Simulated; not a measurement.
# Ni3Ta, PBE: a self-consistent calculation at fixed positions

Program: an electronic-structure code (development build), plane waves with its own PAW datasets. The cell is disordered. It was generated, and needn't be a real material.

## Input

Lengths are in Å, energies in eV and positions fractional. Keys for the starting density, mixing and convergence are left out.

```yaml
crystal:
  lattice:
    - [3.352397, 0.155152, -0.576107]
    - [-0.059932, 4.460123, 0.11483]
    - [0.716588, 0.124458, 3.404023]
  atoms:
    - { symbol: Ni, position: [0.04216, 0.243895, 0.122027] }
    - { symbol: Ni, position: [0.857859, 0.967089, 0.647956] }
    - { symbol: Ta, position: [0.360141, 0.738704, 0.115108] }
    - { symbol: Ni, position: [0.764586, 0.474802, 0.617049] }
kpoints:
  mp_grid: { grid: [5, 4, 5], shift: [0.0, 0.5, 0.5] }
magnetization:
  spin_polarized: false
scf:
  occupations: { method: fermi_dirac }
  lower_state_search: "off"
hamiltonian:
  pseudopotentials: { kind: paw }
  xc: pbe
basis:
  ecutwfc: 420
```

## Result

- Free energy: -27450.3269 eV per cell, -6862.5817 eV per atom (its zero depends on the PAW datasets)
- Energy extrapolated to zero smearing: -27450.2788 eV per cell
- Valence electrons: 67
- k-points at the start of the run: 50
- Spin: not polarised

Electrons near each atom are the smooth valence density's integral over a sphere (radii in Å: Ni 1.38, Ta 1.40). The spheres may overlap, only waves up to 11 Å⁻¹ are summed, and the values aren't ionic charges.

| Atom | Electrons |
|---|---|
| Ni 1 | 18.22 |
| Ni 2 | 18.28 |
| Ta 3 | 11.31 |
| Ni 4 | 18.25 |

Long-wave Fourier components of the smooth valence density, as its integral over the cell times exp(-iG·r), in electrons:

| h k l | d, Å | Re | Im |
|---|---|---|---|
| 0 1 0 | 4.453 | -0.20 | -5.71 |
| 0 0 1 | 3.473 | -3.27 | 6.27 |
| 1 0 0 | 3.401 | 19.5 | 16.0 |
| 0 1 1 | 2.817 | -3.98 | -3.54 |
| 1 1 0 | 2.737 | 8.50 | -17.4 |
| 1 -1 0 | 2.670 | 6.60 | 11.7 |
| 0 1 -1 | 2.666 | 7.94 | -6.61 |
| 1 0 1 | 2.477 | -19.9 | -19.1 |
| 1 0 -1 | 2.386 | 20.7 | -20.0 |
| 0 2 0 | 2.227 | 5.69 | 6.60 |
| 1 1 1 | 2.221 | -12.7 | -3.35 |
| 1 -1 -1 | 2.122 | -13.4 | 8.68 |
| 1 -1 1 | 2.112 | 7.72 | 17.8 |
| 1 1 -1 | 2.085 | 6.33 | -11.0 |

This state isn't known to be the ground state.
